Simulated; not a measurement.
# Pr2C4YbIn5Co, r2SCAN: a self-consistent calculation at fixed positions

Program: an electronic-structure code (development build), plane waves with its own PAW datasets. The cell is a stack of two films. It was generated, and needn't be a real material.

## Input

Lengths are in Å, energies in eV and positions fractional. Keys for the starting density, mixing and convergence are left out.

```yaml
crystal:
  lattice:
    - [6.905411, -0.222045, -0.139632]
    - [0.199329, -4.247859, 0.129205]
    - [-0.1634, -0.259535, 8.347591]
  atoms:
    - { symbol: Pr, position: [0.50121, 0.110515, 0.291959] }
    - { symbol: Pr, position: [0.976307, 0.67119, 0.263233] }
    - { symbol: C, position: [0.235265, 0.16293, 0.141701] }
    - { symbol: C, position: [0.585513, 0.612184, 0.160773] }
    - { symbol: C, position: [0.043579, 0.247055, 0.081185] }
    - { symbol: C, position: [0.688218, 0.793204, 0.04919] }
    - { symbol: Yb, position: [0.943604, 0.706117, 0.823766] }
    - { symbol: In, position: [0.94102, 0.229923, 0.519244] }
    - { symbol: In, position: [0.242779, 0.71839, 0.524457] }
    - { symbol: In, position: [0.244027, 0.252758, 0.833298] }
    - { symbol: In, position: [0.648176, 0.709097, 0.520718] }
    - { symbol: In, position: [0.646238, 0.222919, 0.826783] }
    - { symbol: Co, position: [0.43076, 0.737246, 0.823683] }
kpoints:
  mp_grid: { grid: [3, 4, 2], shift: [0.0, 0.0, 0.0] }
magnetization:
  spin_polarized: false
scf:
  occupations: { method: cold, width: 0.0242 }
  lower_state_search: standard
hamiltonian:
  pseudopotentials: { kind: paw }
  xc: r2scan
basis:
  ecutwfc: 500
```

## Result

- Free energy: -61892.2854 eV per cell, -4760.9450 eV per atom (its zero depends on the PAW datasets)
- Energy extrapolated to zero smearing: -61892.2856 eV per cell
- Valence electrons: 148
- k-points at the start of the run: 14
- Spin: not polarised

Electrons near each atom are the smooth valence density's integral over a sphere (radii in Å: Pr 1.40, C 1.06, Yb 1.40, In 1.40, Co 1.39). The spheres may overlap, only waves up to 11 Å⁻¹ are summed, and the values aren't ionic charges.

| Atom | Electrons |
|---|---|
| Pr 1 | 10.72 |
| Pr 2 | 10.53 |
| C 3 | 4.02 |
| C 4 | 3.93 |
| C 5 | 3.93 |
| C 6 | 3.89 |
| Yb 7 | 22.15 |
| In 8 | 11.70 |
| In 9 | 11.66 |
| In 10 | 11.74 |
| In 11 | 11.76 |
| In 12 | 11.63 |
| Co 13 | 16.67 |

Long-wave Fourier components of the smooth valence density, as its integral over the cell times exp(-iG·r), in electrons:

| h k l | d, Å | Re | Im |
|---|---|---|---|
| 0 0 1 | 8.330 | 0.60 | 29.0 |
| 1 0 0 | 6.883 | 3.15 | 2.70 |
| 1 0 -1 | 5.423 | -4.36 | -2.93 |
| 1 0 1 | 5.196 | -0.47 | -1.05 |
| 0 1 0 | 4.233 | -5.65 | 24.5 |
| 0 0 2 | 4.165 | -15.9 | 30.8 |
| 0 1 1 | 3.875 | -13.1 | -9.27 |
| 1 1 0 | 3.743 | -14.3 | -0.77 |
| 0 1 -1 | 3.680 | 13.2 | 3.43 |
| 1 0 -2 | 3.634 | 3.76 | 5.70 |
| 1 0 2 | 3.496 | 4.95 | -0.74 |
| 1 -1 0 | 3.482 | -4.60 | -2.74 |
| 1 1 1 | 3.457 | -14.1 | 15.9 |
| 2 0 0 | 3.441 | 18.9 | 5.97 |

This state isn't known to be the ground state.
